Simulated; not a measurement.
# MoCl6K2, PBE: a self-consistent calculation at fixed positions

Program: an electronic-structure code (development build), plane waves with its own PAW datasets. The cell is a slab in vacuum. It was generated, and needn't be a real material.

## Input

Lengths are in Å, energies in eV and positions fractional. Keys for the starting density, mixing and convergence are left out.

```yaml
crystal:
  lattice:
    - [7.058978, 0.0, 0.0]
    - [-3.460751, -5.996646, 0.0]
    - [0.0, 0.0, 19.99182468]
  atoms:
    - { symbol: Mo, position: [0.807826, 0.158202, 0.49930373] }
    - { symbol: Cl, position: [0.003, 0.503251, 0.56877905] }
    - { symbol: Cl, position: [0.148622, 0.345966, 0.43245516] }
    - { symbol: Cl, position: [0.684993, 0.86591, 0.43219281] }
    - { symbol: Cl, position: [0.514489, 0.02371, 0.56267957] }
    - { symbol: Cl, position: [0.966171, 0.027589, 0.56392901] }
    - { symbol: Cl, position: [0.688472, 0.347568, 0.43399344] }
    - { symbol: K, position: [0.464631, 0.492756, 0.5748262] }
    - { symbol: K, position: [0.160972, 0.842063, 0.4251738] }
kpoints:
  mp_grid: { grid: [3, 3, 1], shift: [0.5, 0.0, 0.0] }
magnetization:
  spin_polarized: true
scf:
  occupations: { method: fermi_dirac, width: 0.1312 }
hamiltonian:
  pseudopotentials: { kind: paw }
  xc: pbe
efield:
  axis: 3
  dipole_correction: true
  amplitude: 0.27
basis:
  ecutwfc: 420
```

## Result

- Free energy: -14520.1649 eV per cell, -1613.3517 eV per atom (its zero depends on the PAW datasets)
- Energy extrapolated to zero smearing: -14520.0485 eV per cell
- Valence electrons: 74
- k-points at the start of the run: 5
- Spin: collinear
- Total spin moment of the cell: about 2.0 μB

Electrons near each atom are the smooth valence density's integral over a sphere (radii in Å: Mo 1.40, Cl 1.28, K 1.40). The spheres may overlap, only waves up to 11 Å⁻¹ are summed, and the values aren't ionic charges. The spin moments are the program's own, from other spheres that don't overlap.

| Atom | Electrons | Spin moment, μB |
|---|---|---|
| Mo 1 | 13.04 | 1.10 |
| Cl 2 | 6.22 | 0.01 |
| Cl 3 | 6.24 | 0.01 |
| Cl 4 | 6.33 | 0.04 |
| Cl 5 | 6.34 | 0.04 |
| Cl 6 | 6.36 | 0.04 |
| Cl 7 | 6.30 | 0.03 |
| K 8 | 7.77 | 0.00 |
| K 9 | 7.78 | 0.00 |

Long-wave Fourier components of the smooth valence density, as its integral over the cell times exp(-iG·r), in electrons:

| h k l | d, Å | Re | Im |
|---|---|---|---|
| 0 0 1 | 19.992 | -67.4 | -0.38 |
| 0 0 2 | 9.996 | 49.7 | 0.57 |
| 0 0 3 | 6.664 | -26.3 | -0.48 |
| 1 0 0 | 6.114 | 5.85 | 11.0 |
| 1 -1 0 | 6.053 | -8.00 | 12.1 |
| 0 1 0 | 5.997 | 5.82 | -11.2 |
| 1 0 1 | 5.847 | -5.77 | -12.9 |
| 1 0 -1 | 5.847 | -5.43 | -8.96 |
| 1 -1 1 | 5.793 | 6.18 | -10.3 |
| 1 -1 -1 | 5.793 | 9.52 | -13.1 |
| 0 1 1 | 5.744 | -4.65 | 9.11 |
| 0 1 -1 | 5.744 | -7.28 | 12.9 |
| 1 0 2 | 5.216 | 5.19 | 14.3 |
| 1 0 -2 | 5.216 | 4.66 | 7.41 |

This state isn't known to be the ground state.
